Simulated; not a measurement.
# Sc2Au2, LDA: a self-consistent calculation at fixed positions

Program: an electronic-structure code (development build), plane waves with its own PAW datasets. The cell is strained, with displaced atoms. It was generated, and needn't be a real material.

## Input

Lengths are in Å, energies in eV and positions fractional. Keys for the starting density, mixing and convergence are left out.

```yaml
crystal:
  lattice:
    - [6.861102, 0.120769, 0.041918]
    - [0.060385, 3.300314, -0.025759]
    - [0.020959, -0.025759, 3.425435]
  atoms:
    - { symbol: Sc, position: [0.274269, 0.544156, 0.409358] }
    - { symbol: Sc, position: [0.72698, 0.479717, 0.516914] }
    - { symbol: Au, position: [0.983731, 0.958682, 0.976596] }
    - { symbol: Au, position: [0.501592, 0.100097, 0.002972] }
kpoints:
  mp_grid: { grid: [3, 6, 5], shift: [0.0, 0.0, 0.5] }
magnetization:
  spin_polarized: false
scf:
  occupations: { method: gaussian, width: 0.0443 }
  lower_state_search: "off"
hamiltonian:
  pseudopotentials: { kind: paw }
  xc: lda
basis:
  ecutwfc: 420
```

## Result

- Free energy: -29910.6345 eV per cell, -7477.6586 eV per atom (its zero depends on the PAW datasets)
- Energy extrapolated to zero smearing: -29910.6326 eV per cell
- Valence electrons: 60
- k-points at the start of the run: 46
- Spin: not polarised

Electrons near each atom are the smooth valence density's integral over a sphere (radii in Å: Sc 1.40, Au 1.40). The spheres may overlap, only waves up to 11 Å⁻¹ are summed, and the values aren't ionic charges.

| Atom | Electrons |
|---|---|
| Sc 1 | 9.63 |
| Sc 2 | 9.65 |
| Au 3 | 17.86 |
| Au 4 | 18.09 |

Long-wave Fourier components of the smooth valence density, as its integral over the cell times exp(-iG·r), in electrons:

| h k l | d, Å | Re | Im |
|---|---|---|---|
| 1 0 0 | 6.857 | -2.94 | 1.94 |
| 2 0 0 | 3.429 | 12.4 | 2.50 |
| 0 0 1 | 3.425 | 13.1 | -1.39 |
| 0 1 0 | 3.298 | 9.19 | -3.23 |
| 1 0 1 | 3.080 | -2.69 | 2.76 |
| 1 0 -1 | 3.049 | 5.82 | -2.08 |
| 1 1 0 | 3.015 | 5.94 | 10.9 |
| 1 -1 0 | 2.932 | 1.38 | -8.57 |
| 2 0 1 | 2.439 | 28.2 | 5.14 |
| 2 1 0 | 2.421 | 24.6 | -2.22 |
| 2 0 -1 | 2.408 | 26.3 | -1.41 |
| 0 1 -1 | 2.395 | 24.8 | -6.84 |
| 0 1 1 | 2.357 | 25.1 | -0.34 |
| 2 -1 0 | 2.335 | 25.8 | 5.24 |

This state isn't known to be the ground state.
